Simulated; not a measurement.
# LaRbO2, PBEsol: a self-consistent calculation at fixed positions

Program: an electronic-structure code (development build), plane waves with its own PAW datasets. The cell is strained, with displaced atoms. It was generated, and needn't be a real material.

## Input

Lengths are in Å, energies in eV and positions fractional. Keys for the starting density, mixing and convergence are left out.

```yaml
crystal:
  lattice:
    - [3.714694, 0.007297, 0.000867]
    - [-1.851027, 3.18559, 0.013024]
    - [-0.002695, -2.098948, 6.389452]
  atoms:
    - { symbol: La, position: [0.458602, 0.02773, 0.499655] }
    - { symbol: Rb, position: [0.050051, 0.078238, 0.013146] }
    - { symbol: O, position: [0.289674, 0.468463, 0.670132] }
    - { symbol: O, position: [0.785755, 0.559134, 0.381235] }
kpoints:
  mp_grid: { grid: [6, 6, 3], shift: [0.0, 0.5, 0.5] }
magnetization:
  spin_polarized: false
scf:
  occupations: { method: fermi_dirac }
  lower_state_search: "off"
hamiltonian:
  pseudopotentials: { kind: paw }
  xc: pbesol
basis:
  ecutwfc: 420
```

## Result

- Free energy: -10503.9985 eV per cell, -2625.9996 eV per atom (its zero depends on the PAW datasets)
- Energy extrapolated to zero smearing: -10503.9985 eV per cell
- Valence electrons: 32
- k-points at the start of the run: 54
- Spin: not polarised

Electrons near each atom are the smooth valence density's integral over a sphere (radii in Å: La 1.40, Rb 1.40, O 0.95). The spheres may overlap, only waves up to 11 Å⁻¹ are summed, and the values aren't ionic charges.

| Atom | Electrons |
|---|---|
| La 1 | 8.75 |
| Rb 2 | 7.48 |
| O 3 | 5.67 |
| O 4 | 5.75 |

Long-wave Fourier components of the smooth valence density, as the integral over the cell of the density times exp(-iG·r), in electrons:

| h k l | d, Å | Re | Im |
|---|---|---|---|
| 0 0 1 | 6.398 | -8.45 | 0.58 |
| 0 0 2 | 3.199 | 6.70 | 0.08 |
| 1 0 0 | 3.174 | -0.23 | -2.51 |
| 1 -1 0 | 3.163 | 3.06 | -1.50 |
| 0 1 -1 | 3.142 | 3.17 | -0.74 |
| 1 0 -1 | 3.045 | 0.99 | 0.65 |
| 1 -1 1 | 3.036 | -0.19 | 4.82 |
| 0 1 0 | 3.034 | -0.97 | -1.95 |
| 1 0 1 | 2.677 | 12.7 | -3.12 |
| 1 -1 -1 | 2.670 | 11.3 | 2.33 |
| 0 1 -2 | 2.646 | 10.7 | -0.68 |
| 0 1 1 | 2.463 | 5.87 | -2.73 |
| 1 0 -2 | 2.459 | 7.79 | -0.49 |
| 1 -1 2 | 2.455 | 6.38 | -4.14 |

This state isn't known to be the ground state.
